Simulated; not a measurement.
# FeK2B2O6, a composed functional: a self-consistent calculation at fixed positions

Program: an electronic-structure code (development build), plane waves with its own PAW datasets. The cell is a known structure type with other elements put in, at an estimated volume. It was generated, and needn't be a real material.

## Input

Lengths are in Å, energies in eV and positions fractional. Keys for the starting density, mixing and convergence are left out.

```yaml
crystal:
  lattice:
    - [2.62901184, 4.55357882, 0.0]
    - [-2.62901184, 4.55357882, 0.0]
    - [0.0, -3.03571955, 5.81172242]
  atoms:
    - { symbol: Fe, position: [0.0, 0.0, 0.0] }
    - { symbol: K, position: [0.20963, 0.20963, 0.62889] }
    - { symbol: K, position: [0.79037, 0.79037, 0.37111] }
    - { symbol: B, position: [0.4033, 0.4034, 0.21] }
    - { symbol: B, position: [0.5967, 0.5966, 0.79] }
    - { symbol: O, position: [0.25359, 0.25359, 0.21267] }
    - { symbol: O, position: [0.70549, 0.25359, 0.21267] }
    - { symbol: O, position: [0.25359, 0.70549, 0.21267] }
    - { symbol: O, position: [0.29451, 0.74641, 0.78733] }
    - { symbol: O, position: [0.74641, 0.74641, 0.78733] }
    - { symbol: O, position: [0.74641, 0.29451, 0.78733] }
kpoints:
  mp_grid: { grid: [4, 4, 3], shift: [0.0, 0.0, 0.0] }
magnetization:
  spin_polarized: false
scf:
  occupations: { method: fermi_dirac }
  lower_state_search: "off"
hamiltonian:
  pseudopotentials: { kind: paw }
  xc: { exchange: { pbe: 0.62, b88: 0.38 }, correlation: lda }
basis:
  ecutwfc: 420
```

## Result

- Free energy: -11411.5390 eV per cell, -1037.4126 eV per atom (its zero depends on the PAW datasets)
- Energy extrapolated to zero smearing: -11411.4212 eV per cell
- Valence electrons: 76
- k-points at the start of the run: 26
- Spin: not polarised

Electrons near each atom are the smooth valence density's integral over a sphere (radii in Å: Fe 1.40, K 1.40, B 1.15, O 0.95). The spheres may overlap, only waves up to 11 Å⁻¹ are summed, and the values aren't ionic charges.

| Atom | Electrons |
|---|---|
| Fe 1 | 15.51 |
| K 2 | 7.89 |
| K 3 | 7.89 |
| B 4 | 5.37 |
| B 5 | 5.37 |
| O 6 | 5.82 |
| O 7 | 5.82 |
| O 8 | 5.82 |
| O 9 | 5.82 |
| O 10 | 5.82 |
| O 11 | 5.82 |

Long-wave Fourier components of the smooth valence density, as its integral over the cell times exp(-iG·r), in electrons:

| h k l | d, Å | Re | Im |
|---|---|---|---|
| 0 0 1 | 5.812 | 13.0 | 0.00 |
| 0 1 0 | 4.406 | 10.1 | 0.00 |
| 1 0 0 | 4.406 | 10.1 | 0.00 |
| 1 1 -1 | 4.406 | 10.1 | 0.00 |
| 0 1 -1 | 4.036 | 12.7 | 0.00 |
| 1 1 0 | 4.036 | 12.7 | 0.00 |
| 1 0 -1 | 4.036 | 12.7 | 0.00 |
| 0 1 1 | 3.149 | 5.02 | 0.00 |
| 1 0 1 | 3.149 | 5.02 | 0.00 |
| 1 1 -2 | 3.149 | 5.02 | 0.00 |
| 0 0 2 | 2.906 | -15.3 | 0.00 |
| 0 1 -2 | 2.768 | 28.2 | 0.00 |
| 1 1 1 | 2.768 | 28.2 | 0.00 |
| 1 0 -2 | 2.768 | 28.2 | 0.00 |

This state isn't known to be the ground state.
